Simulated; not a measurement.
# O6Ba2Mn2, a composed functional: a self-consistent calculation at fixed positions

Program: an electronic-structure code (development build), plane waves with its own PAW datasets. The cell matches entry 4002228 of the Crystallography Open Database, at 0.980 times its volume per atom.

## Input

Lengths are in Å, energies in eV and positions fractional. Keys for the starting density, mixing and convergence are left out.

```yaml
crystal:
  lattice:
    - [5.66057664, 0.0, 0.0]
    - [-2.83028832, 4.90220776, 0.0]
    - [0.0, 0.0, 4.78225412]
  atoms:
    - { symbol: O, position: [0.1495, 0.299, 0.25] }
    - { symbol: O, position: [0.8505, 0.1495, 0.75] }
    - { symbol: O, position: [0.701, 0.8505, 0.25] }
    - { symbol: O, position: [0.8505, 0.701, 0.75] }
    - { symbol: O, position: [0.1495, 0.8505, 0.25] }
    - { symbol: O, position: [0.299, 0.1495, 0.75] }
    - { symbol: Ba, position: [0.3333, 0.6667, 0.75] }
    - { symbol: Ba, position: [0.6666, 0.3333, 0.25] }
    - { symbol: Mn, position: [0.0, 0.0, 0.0] }
    - { symbol: Mn, position: [0.0, 0.0, 0.5] }
kpoints:
  mp_grid: { grid: [4, 4, 4], shift: [0.0, 0.0, 0.0] }
magnetization:
  spin_polarized: false
scf:
  occupations: { method: tetrahedron }
  lower_state_search: "off"
hamiltonian:
  pseudopotentials: { kind: paw }
  xc: { exchange: { pbe: 0.39, rpbe: 0.61 }, correlation: lyp }
basis:
  ecutwfc: 420
```

## Result

- Free energy: -23127.4431 eV per cell, -2312.7443 eV per atom (its zero depends on the PAW datasets)
- Valence electrons: 86
- k-points at the start of the run: 21
- Spin: not polarised

Electrons near each atom are the smooth valence density's integral over a sphere (radii in Å: O 0.95, Ba 1.40, Mn 1.40). The spheres may overlap, only waves up to 11 Å⁻¹ are summed, and the values aren't ionic charges.

| Atom | Electrons |
|---|---|
| O 1 | 5.71 |
| O 2 | 5.71 |
| O 3 | 5.71 |
| O 4 | 5.71 |
| O 5 | 5.71 |
| O 6 | 5.71 |
| Ba 7 | 7.36 |
| Ba 8 | 7.36 |
| Mn 9 | 16.32 |
| Mn 10 | 16.32 |

Long-wave Fourier components of the smooth valence density, as its integral over the cell times exp(-iG·r), in electrons:

| h k l | d, Å | Re | Im |
|---|---|---|---|
| 0 1 0 | 4.902 | 28.6 | 0.00 |
| 1 0 0 | 4.902 | 28.6 | 0.00 |
| 1 -1 0 | 4.902 | 28.6 | 0.00 |
| 0 1 1 | 3.423 | -0.94 | 0.00 |
| 0 1 -1 | 3.423 | 0.94 | 0.00 |
| 1 0 1 | 3.423 | 0.94 | 0.00 |
| 1 0 -1 | 3.423 | -0.94 | 0.00 |
| 1 -1 1 | 3.423 | -0.94 | 0.00 |
| 1 -1 -1 | 3.423 | 0.94 | 0.00 |
| 1 1 0 | 2.830 | 18.1 | 0.00 |
| 1 -2 0 | 2.830 | 18.1 | 0.00 |
| 2 -1 0 | 2.830 | 18.1 | 0.00 |
| 0 2 0 | 2.451 | 4.74 | 0.00 |
| 2 0 0 | 2.451 | 4.74 | 0.00 |

This state isn't known to be the ground state.
